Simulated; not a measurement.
# SnC6O6, a composed functional: a self-consistent calculation at fixed positions

Program: an electronic-structure code (development build), plane waves with its own PAW datasets. The system is an isolated atom, molecule or cluster in a periodic box.

## Input

Lengths are in Å, energies in eV and positions fractional. Keys for the starting density, mixing and convergence are left out.

```yaml
crystal:
  lattice:
    - [14.957907, 0.0, 0.0]
    - [0.0, 14.957907, 0.0]
    - [0.0, 0.0, 14.957907]
  atoms:
    - { symbol: Sn, position: [0.5, 0.5, 0.5] }
    - { symbol: C, position: [0.632091967, 0.5, 0.5] }
    - { symbol: O, position: [0.708974381, 0.5, 0.5] }
    - { symbol: C, position: [0.5, 0.632091967, 0.5] }
    - { symbol: O, position: [0.5, 0.708974381, 0.5] }
    - { symbol: C, position: [0.367908033, 0.5, 0.5] }
    - { symbol: O, position: [0.291025619, 0.5, 0.5] }
    - { symbol: C, position: [0.5, 0.367908033, 0.5] }
    - { symbol: O, position: [0.5, 0.291025619, 0.5] }
    - { symbol: C, position: [0.5, 0.5, 0.632091967] }
    - { symbol: O, position: [0.5, 0.5, 0.708974381] }
    - { symbol: C, position: [0.5, 0.5, 0.367908033] }
    - { symbol: O, position: [0.5, 0.5, 0.291025619] }
kpoints:
  mp_grid: { grid: [1, 1, 1], shift: [0.0, 0.0, 0.0] }
magnetization:
  spin_polarized: false
scf:
  occupations: { method: fermi_dirac }
  lower_state_search: "off"
hamiltonian:
  pseudopotentials: { kind: paw }
  xc: { exchange: { b88: 0.61, slater: 0.39 }, correlation: lda }
basis:
  ecutwfc: 420
```

## Result

- Free energy: -10912.9306 eV per cell, -839.4562 eV per atom (its zero depends on the PAW datasets)
- Energy extrapolated to zero smearing: -10912.7394 eV per cell
- Valence electrons: 74
- k-points at the start of the run: 1
- Spin: not polarised

Electrons near each atom are the smooth valence density's integral over a sphere (radii in Å: Sn 1.40, C 1.06, O 0.95). The spheres may overlap, only waves up to 11 Å⁻¹ are summed, and the values aren't ionic charges.

| Atom | Electrons |
|---|---|
| Sn 1 | 13.66 |
| C 2 | 4.95 |
| O 3 | 5.97 |
| C 4 | 4.95 |
| O 5 | 5.97 |
| C 6 | 4.95 |
| O 7 | 5.97 |
| C 8 | 4.95 |
| O 9 | 5.97 |
| C 10 | 4.95 |
| O 11 | 5.97 |
| C 12 | 4.95 |
| O 13 | 5.97 |

Long-wave Fourier components of the smooth valence density, as its integral over the cell times exp(-iG·r), in electrons:

| h k l | d, Å | Re | Im |
|---|---|---|---|
| 0 0 1 | 14.958 | -61.1 | 0.00 |
| 0 1 0 | 14.958 | -61.1 | 0.00 |
| 1 0 0 | 14.958 | -61.1 | 0.00 |
| 0 1 1 | 10.577 | 48.5 | 0.00 |
| 0 1 -1 | 10.577 | 48.5 | 0.00 |
| 1 0 1 | 10.577 | 48.5 | 0.00 |
| 1 0 -1 | 10.577 | 48.5 | 0.00 |
| 1 1 0 | 10.577 | 48.5 | 0.00 |
| 1 -1 0 | 10.577 | 48.5 | 0.00 |
| 1 1 1 | 8.636 | -36.4 | 0.00 |
| 1 1 -1 | 8.636 | -36.4 | 0.00 |
| 1 -1 1 | 8.636 | -36.4 | 0.00 |
| 1 -1 -1 | 8.636 | -36.4 | 0.00 |
| 0 0 2 | 7.479 | 39.1 | 0.00 |

This state isn't known to be the ground state.
